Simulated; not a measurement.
# Na6Al2P4, PBE: a self-consistent calculation at fixed positions

Program: an electronic-structure code (development build), plane waves with its own PAW datasets. The cell is strained, with displaced atoms. It was generated, and needn't be a real material.

## Input

Lengths are in Å, energies in eV and positions fractional. Keys for the starting density, mixing and convergence are left out.

```yaml
crystal:
  lattice:
    - [-0.062674, 0.137323, 6.039119]
    - [6.907238, 0.116515, -0.069853]
    - [3.598444, 6.538826, -2.905412]
  atoms:
    - { symbol: Na, position: [0.232524, 0.509639, 0.971896] }
    - { symbol: Na, position: [0.744728, 0.49646, 0.987633] }
    - { symbol: Al, position: [0.231844, 0.996015, 0.004744] }
    - { symbol: Al, position: [0.772164, 0.987505, 0.010665] }
    - { symbol: P, position: [0.151252, 0.111301, 0.215566] }
    - { symbol: P, position: [0.920129, 0.87298, 0.841242] }
    - { symbol: P, position: [0.380332, 0.274803, 0.814393] }
    - { symbol: P, position: [0.609824, 0.696461, 0.221173] }
    - { symbol: Na, position: [0.348342, 0.966655, 0.643763] }
    - { symbol: Na, position: [0.754644, 0.019854, 0.375931] }
    - { symbol: Na, position: [0.234736, 0.564671, 0.461504] }
    - { symbol: Na, position: [0.802172, 0.353588, 0.634245] }
kpoints:
  mp_grid: { grid: [3, 3, 3], shift: [0.0, 0.0, 0.5] }
magnetization:
  spin_polarized: false
scf:
  occupations: { method: fermi_dirac }
  lower_state_search: "off"
hamiltonian:
  pseudopotentials: { kind: paw }
  xc: pbe
basis:
  ecutwfc: 420
```

## Result

- Free energy: -13021.0397 eV per cell, -1085.0866 eV per atom (its zero depends on the PAW datasets)
- Energy extrapolated to zero smearing: -13021.0393 eV per cell
- Valence electrons: 80
- k-points at the start of the run: 14
- Spin: not polarised

Electrons near each atom are the smooth valence density's integral over a sphere (radii in Å: Na 1.40, Al 1.40, P 1.39). The spheres may overlap, only waves up to 11 Å⁻¹ are summed, and the values aren't ionic charges.

| Atom | Electrons |
|---|---|
| Na 1 | 8.40 |
| Na 2 | 8.34 |
| Al 3 | 2.48 |
| Al 4 | 2.22 |
| P 5 | 4.47 |
| P 6 | 4.70 |
| P 7 | 4.64 |
| P 8 | 4.45 |
| Na 9 | 8.25 |
| Na 10 | 8.23 |
| Na 11 | 8.35 |
| Na 12 | 8.29 |

Long-wave Fourier components of the smooth valence density, as the integral over the cell of the density times exp(-iG·r), in electrons:

| h k l | d, Å | Re | Im |
|---|---|---|---|
| 0 0 1 | 6.541 | 1.81 | 5.74 |
| 0 1 1 | 6.195 | -4.39 | -1.97 |
| 0 1 0 | 6.019 | -4.64 | -1.96 |
| 1 0 0 | 5.577 | -0.16 | -0.39 |
| 1 0 -1 | 5.385 | -2.26 | 1.85 |
| 1 -1 -1 | 4.592 | -0.12 | 0.98 |
| 1 1 0 | 4.495 | 2.57 | 1.02 |
| 1 1 1 | 3.807 | 1.72 | -2.66 |
| 1 -1 0 | 3.780 | -7.00 | 4.43 |
| 0 1 2 | 3.746 | -25.1 | 2.20 |
| 1 -1 -2 | 3.738 | 7.05 | -3.88 |
| 0 1 -1 | 3.630 | -16.3 | 4.10 |
| 1 0 1 | 3.614 | 5.20 | -0.22 |
| 1 1 -1 | 3.610 | -10.2 | -2.21 |

This state isn't known to be the ground state.
